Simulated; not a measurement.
# IrZr, PBE0: a self-consistent calculation at fixed positions

Program: an electronic-structure code (development build), plane waves with its own PAW datasets. The cell is a known structure type with other elements put in, at an estimated volume. It was generated, and needn't be a real material.

## Input

Lengths are in Å, energies in eV and positions fractional. Keys for the starting density, mixing and convergence are left out.

```yaml
crystal:
  lattice:
    - [3.110441, 0.0, 0.0]
    - [0.0, 3.110441, 0.0]
    - [0.0, 0.0, 3.110441]
  atoms:
    - { symbol: Ir, position: [0.5, 0.5, 0.5] }
    - { symbol: Zr, position: [0.0, 0.0, 0.0] }
kpoints:
  mp_grid: { grid: [4, 4, 4], shift: [0, 0, 0] }
magnetization:
  spin_polarized: false
scf:
  occupations: { method: fermi_dirac }
hamiltonian:
  pseudopotentials: { kind: paw }
  xc: pbe0
basis:
  ecutwfc: 420
```

## Result

The hybrid ran on the mesh above. Its free energy and density were then corrected to a 6×6×6 mesh, by adding the change that a PBE run showed between the two meshes.

- Free energy: -16120.9916 eV per cell, -8060.4958 eV per atom (its zero depends on the PAW datasets)
- Valence electrons: 29
- k-points at the start of the run: 10
- Spin: not polarised

Electrons near each atom are the smooth valence density's integral over a sphere (radii in Å: Ir 1.40, Zr 1.40). The spheres may overlap, only waves up to 11 Å⁻¹ are summed, and the values aren't ionic charges.

| Atom | Electrons |
|---|---|
| Ir 1 | 16.48 |
| Zr 2 | 10.56 |

Long-wave Fourier components of the smooth valence density, as its integral over the cell times exp(-iG·r), in electrons:

| h k l | d, Å | Re | Im |
|---|---|---|---|
| 0 0 1 | 3.110 | -4.19 | 0.00 |
| 0 1 0 | 3.110 | -4.19 | 0.00 |
| 1 0 0 | 3.110 | -4.19 | 0.00 |
| 0 1 1 | 2.199 | 10.4 | 0.00 |
| 0 1 -1 | 2.199 | 10.4 | 0.00 |
| 1 0 1 | 2.199 | 10.4 | 0.00 |
| 1 0 -1 | 2.199 | 10.4 | 0.00 |
| 1 1 0 | 2.199 | 10.4 | 0.00 |
| 1 -1 0 | 2.199 | 10.4 | 0.00 |
| 1 1 1 | 1.796 | -2.01 | 0.00 |
| 1 1 -1 | 1.796 | -2.01 | 0.00 |
| 1 -1 1 | 1.796 | -2.01 | 0.00 |
| 1 -1 -1 | 1.796 | -2.01 | 0.00 |
| 0 0 2 | 1.555 | 4.75 | 0.00 |

This state isn't known to be the ground state.
